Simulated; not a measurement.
# Pb2Br2Te2, PBE: a self-consistent calculation at fixed positions

Program: an electronic-structure code (development build), plane waves with its own PAW datasets. The cell is a known structure type with other elements put in, at an estimated volume. It was generated, and needn't be a real material.

## Input

Lengths are in Å, energies in eV and positions fractional. Keys for the starting density, mixing and convergence are left out.

```yaml
crystal:
  lattice:
    - [4.526382, 0.0, 0.0]
    - [0.0, 4.526382, 0.0]
    - [0.0, 0.0, 8.218957]
  atoms:
    - { symbol: Pb, position: [0.0, 0.5, 0.195] }
    - { symbol: Pb, position: [0.5, 0.0, 0.805] }
    - { symbol: Br, position: [0.0, 0.5, 0.65] }
    - { symbol: Br, position: [0.5, 0.0, 0.35] }
    - { symbol: Te, position: [0.5, 0.5, 0.0] }
    - { symbol: Te, position: [0.0, 0.0, 0.0] }
kpoints:
  mp_grid: { grid: [4, 4, 3], shift: [0.0, 0.0, 0.0] }
magnetization:
  spin_polarized: false
scf:
  occupations: { method: methfessel_paxton, width: 0.0357 }
  lower_state_search: "off"
hamiltonian:
  pseudopotentials: { kind: paw }
  xc: pbe
basis:
  ecutwfc: 420
```

## Result

- Free energy: -43337.3953 eV per cell, -7222.8992 eV per atom (its zero depends on the PAW datasets)
- Energy extrapolated to zero smearing: -43337.3948 eV per cell
- Valence electrons: 74
- k-points at the start of the run: 12
- Spin: not polarised

Electrons near each atom are the smooth valence density's integral over a sphere (radii in Å: Pb 1.40, Br 1.40, Te 1.40). The spheres may overlap, only waves up to 11 Å⁻¹ are summed, and the values aren't ionic charges.

| Atom | Electrons |
|---|---|
| Pb 1 | 12.15 |
| Pb 2 | 12.15 |
| Br 3 | 6.01 |
| Br 4 | 6.01 |
| Te 5 | 14.33 |
| Te 6 | 14.33 |

Long-wave Fourier components of the smooth valence density, as its integral over the cell times exp(-iG·r), in electrons:

| h k l | d, Å | Re | Im |
|---|---|---|---|
| 0 0 1 | 8.219 | 30.4 | 0.00 |
| 0 0 2 | 4.109 | 5.75 | 0.00 |
| 0 1 1 | 3.965 | 0.00 | 10.8 |
| 0 1 -1 | 3.965 | 0.00 | -10.8 |
| 1 0 1 | 3.965 | 0.00 | -10.8 |
| 1 0 -1 | 3.965 | 0.00 | 10.8 |
| 1 1 0 | 3.201 | -2.46 | 0.00 |
| 1 -1 0 | 3.201 | -2.46 | 0.00 |
| 0 1 2 | 3.043 | 0.00 | 15.3 |
| 0 1 -2 | 3.043 | 0.00 | -15.3 |
| 1 0 2 | 3.043 | 0.00 | -15.3 |
| 1 0 -2 | 3.043 | 0.00 | 15.3 |
| 1 1 1 | 2.982 | 16.9 | 0.00 |
| 1 1 -1 | 2.982 | 16.9 | 0.00 |

This state isn't known to be the ground state.
